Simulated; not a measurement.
# KO3AsGa2Mn6C2, r2SCAN: a self-consistent calculation at fixed positions

Program: an electronic-structure code (development build), plane waves with its own PAW datasets. The cell is a stack of two films. It was generated, and needn't be a real material.

## Input

Lengths are in Å, energies in eV and positions fractional. Keys for the starting density, mixing and convergence are left out.

```yaml
crystal:
  lattice:
    - [3.958621, -0.032244, 0.03977]
    - [0.032244, -3.968563, 0.01786]
    - [0.124305, -0.055822, 12.557627]
  atoms:
    - { symbol: K, position: [0.877269, 0.419695, 0.245281] }
    - { symbol: O, position: [0.909025, 0.890757, 0.072853] }
    - { symbol: O, position: [0.378324, 0.883665, 0.254159] }
    - { symbol: O, position: [0.369694, 0.372932, 0.080188] }
    - { symbol: As, position: [0.357906, 0.879443, 0.081234] }
    - { symbol: Ga, position: [0.896462, 0.322183, 0.596021] }
    - { symbol: Ga, position: [0.844598, 0.336965, 0.900806] }
    - { symbol: Mn, position: [0.845934, 0.79455, 0.443467] }
    - { symbol: Mn, position: [0.874457, 0.811413, 0.75245] }
    - { symbol: Mn, position: [0.34971, 0.799518, 0.597507] }
    - { symbol: Mn, position: [0.36932, 0.839415, 0.888004] }
    - { symbol: Mn, position: [0.330696, 0.294202, 0.438921] }
    - { symbol: Mn, position: [0.332381, 0.374132, 0.740811] }
    - { symbol: C, position: [0.33228, 0.806252, 0.450457] }
    - { symbol: C, position: [0.36318, 0.802657, 0.741911] }
kpoints:
  mp_grid: { grid: [5, 5, 2], shift: [0.5, 0.0, 0.0] }
magnetization:
  spin_polarized: false
scf:
  occupations: { method: fermi_dirac, width: 0.011 }
  lower_state_search: "off"
hamiltonian:
  pseudopotentials: { kind: paw }
  xc: r2scan
basis:
  ecutwfc: 500
```

## Result

- Free energy: -39607.8732 eV per cell, -2640.5249 eV per atom (its zero depends on the PAW datasets)
- Energy extrapolated to zero smearing: -39607.8679 eV per cell
- Valence electrons: 166
- k-points at the start of the run: 26
- Spin: not polarised

Electrons near each atom are the smooth valence density's integral over a sphere (radii in Å: K 1.40, O 0.95, As 1.40, Ga 1.40, Mn 1.40, C 1.06). The spheres may overlap, only waves up to 11 Å⁻¹ are summed, and the values aren't ionic charges.

| Atom | Electrons |
|---|---|
| K 1 | 7.93 |
| O 2 | 5.68 |
| O 3 | 5.45 |
| O 4 | 5.63 |
| As 5 | 14.67 |
| Ga 6 | 12.11 |
| Ga 7 | 11.80 |
| Mn 8 | 14.72 |
| Mn 9 | 14.99 |
| Mn 10 | 15.35 |
| Mn 11 | 14.82 |
| Mn 12 | 14.68 |
| Mn 13 | 15.25 |
| C 14 | 4.07 |
| C 15 | 4.53 |

Long-wave Fourier components of the smooth valence density, as its integral over the cell times exp(-iG·r), in electrons:

| h k l | d, Å | Re | Im |
|---|---|---|---|
| 0 0 1 | 12.555 | -9.46 | 26.6 |
| 0 0 2 | 6.278 | 7.12 | -1.25 |
| 0 0 3 | 4.185 | -13.0 | -19.4 |
| 0 1 0 | 3.968 | 5.24 | 19.5 |
| 1 0 0 | 3.958 | -6.66 | -20.1 |
| 1 0 1 | 3.796 | -5.36 | 0.63 |
| 0 1 1 | 3.793 | 4.43 | -2.08 |
| 0 1 -1 | 3.774 | 11.6 | 8.08 |
| 1 0 -1 | 3.753 | -8.10 | -3.60 |
| 1 0 2 | 3.378 | -12.7 | -1.08 |
| 0 1 2 | 3.367 | 12.2 | -2.71 |
| 0 1 -2 | 3.341 | 4.74 | 3.00 |
| 1 0 -2 | 3.318 | 6.34 | -5.01 |
| 0 0 4 | 3.139 | -4.11 | 4.25 |

This state isn't known to be the ground state.
